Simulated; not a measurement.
# NCH4, PBEsol: a self-consistent calculation at fixed positions

Program: an electronic-structure code (development build), plane waves with its own PAW datasets. The system is an isolated atom, molecule or cluster in a periodic box.

## Input

Lengths are in Å, energies in eV and positions fractional. Keys for the starting density, mixing and convergence are left out.

```yaml
crystal:
  lattice:
    - [10.734726, 0.0, 0.0]
    - [0.0, 11.090182, 0.0]
    - [0.0, 0.0, 10.344178]
  atoms:
    - { symbol: "N", position: [0.530449512, 0.429833362, 0.41156388], spin: -1.0 }
    - { symbol: C, position: [0.4917132, 0.533487043, 0.490467584], spin: 0.6 }
    - { symbol: H, position: [0.599225915, 0.391826283, 0.46014803], spin: 0.6 }
    - { symbol: H, position: [0.487293815, 0.510489535, 0.58843612], spin: 0.6 }
    - { symbol: H, position: [0.553807031, 0.608173717, 0.474917977], spin: 0.6 }
    - { symbol: H, position: [0.400774085, 0.561755382, 0.45864309], spin: 0.6 }
kpoints:
  mp_grid: { grid: [1, 1, 1], shift: [0.0, 0.0, 0.0] }
magnetization:
  spin_polarized: true
scf:
  occupations: { method: fermi_dirac }
  lower_state_search: "off"
hamiltonian:
  pseudopotentials: { kind: paw }
  xc: pbesol
basis:
  ecutwfc: 420
```

## Result

- Free energy: -686.3895 eV per cell, -114.3983 eV per atom (its zero depends on the PAW datasets)
- Valence electrons: 13
- Spin: collinear
- Total spin moment of the cell: about -1.0 μB

Electrons near each atom are the smooth valence density's integral over a sphere (radii in Å: N 1.02, C 1.06, H 0.66). The spheres may overlap, only waves up to 11 Å⁻¹ are summed, and the values aren't ionic charges. The spin moments are the program's own, from other spheres that don't overlap.

| Atom | Electrons | Spin moment, μB |
|---|---|---|
| N 1 | 5.03 | -0.21 |
| C 2 | 4.77 | 0.00 |
| H 3 | 1.03 | 0.00 |
| H 4 | 0.93 | -0.01 |
| H 5 | 0.87 | -0.03 |
| H 6 | 0.89 | 0.00 |

Long-wave Fourier components of the smooth valence density, as its integral over the cell times exp(-iG·r), in electrons:

| h k l | d, Å | Re | Im |
|---|---|---|---|
| 0 1 0 | 11.090 | -11.5 | -0.92 |
| 1 0 0 | 10.735 | -12.1 | 0.90 |
| 0 0 1 | 10.344 | -11.4 | -3.06 |
| 1 1 0 | 7.713 | 11.4 | 0.18 |
| 1 -1 0 | 7.713 | 9.96 | -1.53 |
| 0 1 1 | 7.564 | 9.03 | 3.14 |
| 0 1 -1 | 7.564 | 11.3 | -2.04 |
| 1 0 1 | 7.449 | 11.1 | 2.09 |
| 1 0 -1 | 7.449 | 10.1 | -3.55 |
| 1 1 1 | 6.183 | -9.46 | -2.65 |
| 1 1 -1 | 6.183 | -10.6 | 2.71 |
| 1 -1 1 | 6.183 | -10.3 | -1.06 |
| 1 -1 -1 | 6.183 | -7.28 | 3.14 |
| 0 2 0 | 5.545 | 7.79 | 1.38 |

This state isn't known to be the ground state.
